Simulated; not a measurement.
# W2Se4, r2SCAN: a self-consistent calculation at fixed positions

Program: an electronic-structure code (development build), plane waves with its own PAW datasets. The cell is strained, with displaced atoms. It was generated, and needn't be a real material.

## Input

Lengths are in Å, energies in eV and positions fractional. Keys for the starting density, mixing and convergence are left out.

```yaml
crystal:
  lattice:
    - [3.296738, -0.035248, 0.006258]
    - [-1.678894, 2.970968, -0.050592]
    - [0.024712, -0.216415, 12.636356]
  atoms:
    - { symbol: W, position: [0.424174, 0.659331, 0.2527] }
    - { symbol: W, position: [0.634077, 0.217727, 0.760212] }
    - { symbol: Se, position: [0.32717, 0.659226, 0.6138] }
    - { symbol: Se, position: [0.756722, 0.392211, 0.137414] }
    - { symbol: Se, position: [0.257571, 0.598688, 0.882453] }
    - { symbol: Se, position: [0.62052, 0.299851, 0.383516] }
kpoints:
  mp_grid: { grid: [6, 6, 2], shift: [0.5, 0.5, 0.0] }
magnetization:
  spin_polarized: false
scf:
  occupations: { method: fermi_dirac, width: 0.1422 }
  lower_state_search: "off"
hamiltonian:
  pseudopotentials: { kind: paw }
  xc: r2scan
basis:
  ecutwfc: 500
```

## Result

- Free energy: -42708.1113 eV per cell, -7118.0185 eV per atom (its zero depends on the PAW datasets)
- Energy extrapolated to zero smearing: -42708.0984 eV per cell
- Valence electrons: 92
- k-points at the start of the run: 36
- Spin: not polarised

Electrons near each atom are the smooth valence density's integral over a sphere (radii in Å: W 1.40, Se 1.40). The spheres may overlap, only waves up to 11 Å⁻¹ are summed, and the values aren't ionic charges.

| Atom | Electrons |
|---|---|
| W 1 | 12.80 |
| W 2 | 12.49 |
| Se 3 | 15.07 |
| Se 4 | 15.54 |
| Se 5 | 15.36 |
| Se 6 | 15.27 |

Long-wave Fourier components of the smooth valence density, as its integral over the cell times exp(-iG·r), in electrons:

| h k l | d, Å | Re | Im |
|---|---|---|---|
| 0 0 1 | 12.631 | -1.08 | -1.57 |
| 0 0 2 | 6.316 | -20.9 | 2.08 |
| 0 0 3 | 4.210 | -5.54 | 4.11 |
| 0 0 4 | 3.158 | -28.3 | 2.30 |
| 0 1 0 | 2.952 | -28.8 | -2.65 |
| 1 -1 0 | 2.904 | -28.1 | 4.10 |
| 0 1 -1 | 2.896 | 4.21 | -3.72 |
| 0 1 1 | 2.853 | -13.9 | 4.56 |
| 1 0 0 | 2.853 | -23.4 | -0.07 |
| 1 -1 1 | 2.842 | -15.9 | -4.29 |
| 1 -1 -1 | 2.818 | 12.1 | 6.70 |
| 1 0 -1 | 2.790 | -8.62 | -1.70 |
| 1 0 1 | 2.775 | 26.4 | 3.82 |
| 0 1 -2 | 2.709 | -5.02 | 0.53 |

This state isn't known to be the ground state.
